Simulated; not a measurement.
# Ge2O6Li4, r2SCAN with spin-orbit coupling: a self-consistent calculation at fixed positions

Program: an electronic-structure code (development build), plane waves with its own PAW datasets. The cell is strained, with displaced atoms. It was generated, and needn't be a real material.

## Input

Lengths are in Å, energies in eV and positions fractional. Keys for the starting density, mixing and convergence are left out.

```yaml
crystal:
  lattice:
    - [-0.027614, 5.661847, 0.020432]
    - [4.786972, -2.855192, -0.036424]
    - [0.026349, -0.018053, -4.898489]
  atoms:
    - { symbol: Ge, position: [0.186741, 0.024823, 0.476345] }
    - { symbol: Ge, position: [0.843852, 0.989555, 0.023982] }
    - { symbol: O, position: [0.128741, 0.977402, 0.127284] }
    - { symbol: O, position: [0.861645, 0.98779, 0.628002] }
    - { symbol: Li, position: [0.491651, 0.327771, 0.994257] }
    - { symbol: Li, position: [0.492935, 0.663647, 0.446855] }
    - { symbol: Li, position: [0.187573, 0.674424, 0.985867] }
    - { symbol: Li, position: [0.856029, 0.368492, 0.492377] }
    - { symbol: O, position: [0.476188, 0.302352, 0.595738] }
    - { symbol: O, position: [0.524017, 0.704047, 0.109537] }
    - { symbol: O, position: [0.174849, 0.691779, 0.579381] }
    - { symbol: O, position: [0.832769, 0.298109, 0.095754] }
kpoints:
  mp_grid: { grid: [4, 4, 4], shift: [0.5, 0.5, 0.5] }
magnetization:
  noncollinear: true
  spin_orbit: true
scf:
  occupations: { method: fermi_dirac }
hamiltonian:
  pseudopotentials: { kind: paw_fr }
  xc: r2scan
basis:
  ecutwfc: 500
```

## Result

- Free energy: -12840.4659 eV per cell, -1070.0388 eV per atom (its zero depends on the PAW datasets)
- Energy extrapolated to zero smearing: -12840.4659 eV per cell
- Valence electrons: 76
- k-points at the start of the run: 32
- Spin: spinor wavefunctions, with every site's spin moment under 0.01 μB

Electrons near each atom are the smooth valence density's integral over a sphere (radii in Å: Ge 1.40, O 0.95, Li 1.40). The spheres may overlap, only waves up to 11 Å⁻¹ are summed, and the values aren't ionic charges.

| Atom | Electrons |
|---|---|
| Ge 1 | 14.70 |
| Ge 2 | 14.66 |
| O 3 | 5.93 |
| O 4 | 5.71 |
| Li 5 | 3.22 |
| Li 6 | 4.10 |
| Li 7 | 3.48 |
| Li 8 | 3.57 |
| O 9 | 5.81 |
| O 10 | 5.83 |
| O 11 | 5.71 |
| O 12 | 5.72 |

Long-wave Fourier components of the smooth valence density, as the integral over the cell of the density times exp(-iG·r), in electrons:

| h k l | d, Å | Re | Im |
|---|---|---|---|
| 0 0 1 | 4.898 | -0.58 | -4.80 |
| 1 -1 0 | 4.891 | 11.6 | -0.37 |
| 1 0 0 | 4.848 | 10.1 | -1.45 |
| 0 1 0 | 4.773 | 21.7 | 0.49 |
| 1 -1 -1 | 3.482 | -0.79 | 18.1 |
| 1 0 -1 | 3.447 | 1.18 | 18.6 |
| 1 0 1 | 3.445 | 1.94 | 16.8 |
| 1 -1 1 | 3.441 | 2.10 | 15.4 |
| 0 1 1 | 3.437 | 2.41 | -0.84 |
| 0 1 -1 | 3.400 | -0.15 | 4.46 |
| 2 -1 0 | 2.831 | -23.4 | 1.65 |
| 1 -2 0 | 2.786 | 29.1 | -0.70 |
| 1 1 0 | 2.762 | 23.0 | -0.44 |
| 2 -1 -1 | 2.459 | 15.2 | 2.75 |

This state isn't known to be the ground state.
